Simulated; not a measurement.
# O4Ta4N4, a composed functional: a self-consistent calculation at fixed positions

Program: an electronic-structure code (development build), plane waves with its own PAW datasets. The cell matches entry 1525454 of the Crystallography Open Database, at 1.019 times its volume per atom.

## Input

Lengths are in Å, energies in eV and positions fractional. Keys for the starting density, mixing and convergence are left out.

```yaml
crystal:
  lattice:
    - [4.999231, 0.0, 0.0]
    - [0.0, 5.068665, 0.0]
    - [-0.866543, 0.0, 5.145133]
  atoms:
    - { symbol: O, position: [0.065, 0.3331, 0.3439] }
    - { symbol: O, position: [0.935, 0.8331, 0.1561] }
    - { symbol: O, position: [0.935, 0.6669, 0.6561] }
    - { symbol: O, position: [0.065, 0.1669, 0.8439] }
    - { symbol: Ta, position: [0.2921, 0.044, 0.215] }
    - { symbol: Ta, position: [0.7079, 0.544, 0.285] }
    - { symbol: Ta, position: [0.7079, 0.956, 0.785] }
    - { symbol: Ta, position: [0.2921, 0.456, 0.715] }
    - { symbol: "N", position: [0.4425, 0.7529, 0.4819] }
    - { symbol: "N", position: [0.5575, 0.2529, 0.0181] }
    - { symbol: "N", position: [0.5575, 0.2471, 0.5181] }
    - { symbol: "N", position: [0.4425, 0.7471, 0.9819] }
kpoints:
  mp_grid: { grid: [4, 4, 4], shift: [0.0, 0.0, 0.5] }
magnetization:
  spin_polarized: false
scf:
  occupations: { method: fermi_dirac }
  lower_state_search: "off"
hamiltonian:
  pseudopotentials: { kind: paw }
  xc: { exchange: { rpw86: 0.32, pbe: 0.68 }, correlation: pbe }
basis:
  ecutwfc: 420
```

## Result

- Free energy: -43653.6838 eV per cell, -3637.8070 eV per atom (its zero depends on the PAW datasets)
- Energy extrapolated to zero smearing: -43653.6837 eV per cell
- Valence electrons: 96
- k-points at the start of the run: 24
- Spin: not polarised

Electrons near each atom are the smooth valence density's integral over a sphere (radii in Å: O 0.95, Ta 1.40, N 1.02). The spheres may overlap, only waves up to 11 Å⁻¹ are summed, and the values aren't ionic charges.

| Atom | Electrons |
|---|---|
| O 1 | 5.80 |
| O 2 | 5.80 |
| O 3 | 5.80 |
| O 4 | 5.80 |
| Ta 5 | 11.58 |
| Ta 6 | 11.58 |
| Ta 7 | 11.58 |
| Ta 8 | 11.58 |
| N 9 | 5.12 |
| N 10 | 5.12 |
| N 11 | 5.12 |
| N 12 | 5.12 |

Long-wave Fourier components of the smooth valence density, as its integral over the cell times exp(-iG·r), in electrons:

| h k l | d, Å | Re | Im |
|---|---|---|---|
| 1 0 0 | 4.930 | -6.71 | 0.00 |
| 0 1 1 | 3.611 | 11.7 | 0.00 |
| 0 1 -1 | 3.611 | 11.7 | 0.00 |
| 1 1 0 | 3.534 | -9.12 | 0.00 |
| 1 -1 0 | 3.534 | 9.12 | 0.00 |
| 1 1 -1 | 3.090 | 24.5 | 0.00 |
| 1 -1 -1 | 3.090 | 24.5 | 0.00 |
| 1 1 1 | 2.764 | -15.1 | 0.00 |
| 1 -1 1 | 2.764 | -15.1 | 0.00 |
| 0 0 2 | 2.573 | -13.5 | 0.00 |
| 0 2 0 | 2.534 | -2.45 | 0.00 |
| 2 0 0 | 2.465 | 2.13 | 0.00 |
| 1 0 -2 | 2.454 | -9.75 | 0.00 |
| 0 1 2 | 2.294 | 7.09 | 0.00 |

This state isn't known to be the ground state.
